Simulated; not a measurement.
# As4I4Ca8Br, r2SCAN: a self-consistent calculation at fixed positions

Program: an electronic-structure code (development build), plane waves with its own PAW datasets. The cell is a crystal's, with a point defect. It was generated, and needn't be a real material.

## Input

Lengths are in Å, energies in eV and positions fractional. Keys for the starting density, mixing and convergence are left out.

```yaml
crystal:
  lattice:
    - [4.43533, 7.690566, -0.025425]
    - [-4.435718, 7.69079, 0.002425]
    - [-2.241324, 1.270613, 7.575123]
  atoms:
    - { symbol: As, position: [0.226512, 0.022413, 0.486015] }
    - { symbol: As, position: [0.241113, 0.50938, 0.499835] }
    - { symbol: As, position: [0.755689, 0.991737, 0.470766] }
    - { symbol: As, position: [0.767391, 0.49381, 0.518972] }
    - { symbol: I, position: [0.948139, 0.026229, 0.986372] }
    - { symbol: I, position: [0.99145, 0.534107, 0.991965] }
    - { symbol: I, position: [0.493043, 0.006033, 0.033827] }
    - { symbol: I, position: [0.511724, 0.463468, 0.998078] }
    - { symbol: Ca, position: [0.096011, 0.278814, 0.691428] }
    - { symbol: Ca, position: [0.10679, 0.761528, 0.68594] }
    - { symbol: Ca, position: [0.612948, 0.270919, 0.705459] }
    - { symbol: Ca, position: [0.625918, 0.758743, 0.697411] }
    - { symbol: Ca, position: [0.377415, 0.2286, 0.280411] }
    - { symbol: Ca, position: [0.380604, 0.719301, 0.309887] }
    - { symbol: Ca, position: [0.8864, 0.222298, 0.305448] }
    - { symbol: Ca, position: [0.880246, 0.735808, 0.309232] }
    - { symbol: Br, position: [0.846744, 0.843014, 0.829606] }
kpoints:
  mp_grid: { grid: [3, 3, 3], shift: [0.0, 0.5, 0.5] }
magnetization:
  spin_polarized: false
scf:
  occupations: { method: fermi_dirac, width: 0.0193 }
  lower_state_search: "off"
hamiltonian:
  pseudopotentials: { kind: paw }
  xc: r2scan
total_charge: -1
basis:
  ecutwfc: 500
```

## Result

- Free energy: -66947.8048 eV per cell, -3938.1062 eV per atom (its zero depends on the PAW datasets)
- Energy extrapolated to zero smearing: -66947.8048 eV per cell
- Valence electrons: 216
- k-points at the start of the run: 14
- Spin: not polarised

Electrons near each atom are the smooth valence density's integral over a sphere (radii in Å: As 1.40, I 1.40, Ca 1.40, Br 1.40). The spheres may overlap, only waves up to 11 Å⁻¹ are summed, and the values aren't ionic charges.

| Atom | Electrons |
|---|---|
| As 1 | 14.19 |
| As 2 | 14.23 |
| As 3 | 14.29 |
| As 4 | 14.26 |
| I 5 | 15.23 |
| I 6 | 15.39 |
| I 7 | 15.19 |
| I 8 | 15.18 |
| Ca 9 | 8.45 |
| Ca 10 | 8.61 |
| Ca 11 | 8.41 |
| Ca 12 | 8.45 |
| Ca 13 | 8.41 |
| Ca 14 | 8.36 |
| Ca 15 | 8.44 |
| Ca 16 | 8.50 |
| Br 17 | 6.77 |

Long-wave Fourier components of the smooth valence density, as its integral over the cell times exp(-iG·r), in electrons:

| h k l | d, Å | Re | Im |
|---|---|---|---|
| 1 1 0 | 7.586 | -3.39 | 13.9 |
| 0 0 1 | 7.570 | -15.1 | 1.95 |
| 1 0 0 | 7.568 | 9.38 | 12.6 |
| 0 1 0 | 7.271 | 2.53 | 0.79 |
| 0 1 1 | 6.376 | -2.11 | -9.66 |
| 1 0 -1 | 5.887 | 1.15 | -0.36 |
| 1 1 1 | 5.861 | -2.31 | 11.5 |
| 1 1 -1 | 4.967 | 0.47 | 7.64 |
| 1 0 1 | 4.941 | -12.1 | 15.0 |
| 0 1 -1 | 4.558 | 6.30 | 4.33 |
| 2 1 0 | 4.439 | -6.09 | 4.04 |
| 1 -1 -1 | 4.264 | -3.10 | -8.85 |
| 1 2 1 | 4.260 | 3.58 | -7.26 |
| 1 2 0 | 4.259 | -8.93 | -7.89 |

This state isn't known to be the ground state.
